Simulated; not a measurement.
# Lu4Zn4, LDA with spin-orbit coupling: a self-consistent calculation at fixed positions

Program: an electronic-structure code (development build), plane waves with its own PAW datasets. The cell is strained, with displaced atoms. It was generated, and needn't be a real material.

## Input

Lengths are in Å, energies in eV and positions fractional. Keys for the starting density, mixing and convergence are left out.

```yaml
crystal:
  lattice:
    - [3.569506, 0.029377, -3.519743]
    - [0.03264, 7.233596, -0.026115]
    - [3.628304, 0.003263, 3.57854]
  atoms:
    - { symbol: Lu, position: [0.082525, 0.024731, 0.928746] }
    - { symbol: Lu, position: [0.992802, 0.507806, 0.017291] }
    - { symbol: Lu, position: [0.447845, 0.98138, 0.505192] }
    - { symbol: Lu, position: [0.542552, 0.496299, 0.487612] }
    - { symbol: Zn, position: [0.057035, 0.242779, 0.425645] }
    - { symbol: Zn, position: [0.952106, 0.74535, 0.506891] }
    - { symbol: Zn, position: [0.62754, 0.257546, 0.997248] }
    - { symbol: Zn, position: [0.525955, 0.718789, 0.03091] }
kpoints:
  mp_grid: { grid: [4, 3, 4], shift: [0.5, 0.5, 0.5] }
magnetization:
  noncollinear: true
  spin_orbit: true
scf:
  occupations: { method: fermi_dirac, width: 0.1247 }
hamiltonian:
  pseudopotentials: { kind: paw_fr }
  xc: lda
basis:
  ecutwfc: 420
```

## Result

- Free energy: -71023.0489 eV per cell, -8877.8811 eV per atom (its zero depends on the PAW datasets)
- Energy extrapolated to zero smearing: -71022.8950 eV per cell
- Valence electrons: 148
- k-points at the start of the run: 24
- Spin: spinor wavefunctions, with every site's spin moment under 0.01 μB

Electrons near each atom are the smooth valence density's integral over a sphere (radii in Å: Lu 1.40, Zn 1.40). The spheres may overlap, only waves up to 11 Å⁻¹ are summed, and the values aren't ionic charges.

| Atom | Electrons |
|---|---|
| Lu 1 | 22.88 |
| Lu 2 | 22.92 |
| Lu 3 | 22.90 |
| Lu 4 | 22.86 |
| Zn 5 | 11.33 |
| Zn 6 | 11.27 |
| Zn 7 | 11.30 |
| Zn 8 | 11.27 |

Long-wave Fourier components of the smooth valence density, as its integral over the cell times exp(-iG·r), in electrons:

| h k l | d, Å | Re | Im |
|---|---|---|---|
| 0 1 0 | 7.233 | -2.93 | -0.48 |
| 0 0 1 | 5.096 | -1.23 | -0.13 |
| 1 0 0 | 5.012 | 1.28 | -2.20 |
| 0 1 1 | 4.168 | -5.94 | 8.06 |
| 0 1 -1 | 4.163 | -2.99 | -18.3 |
| 1 1 0 | 4.142 | -1.55 | -29.4 |
| 1 -1 0 | 4.098 | 1.61 | -17.3 |
| 0 2 0 | 3.617 | 37.6 | -6.46 |
| 1 0 1 | 3.598 | 40.6 | 5.90 |
| 1 0 -1 | 3.549 | 33.7 | -2.08 |
| 1 1 1 | 3.234 | 4.67 | 5.62 |
| 1 -1 1 | 3.210 | -2.71 | 9.44 |
| 1 1 -1 | 3.195 | 7.02 | -8.89 |
| 1 -1 -1 | 3.177 | -18.6 | -0.67 |

This state isn't known to be the ground state.
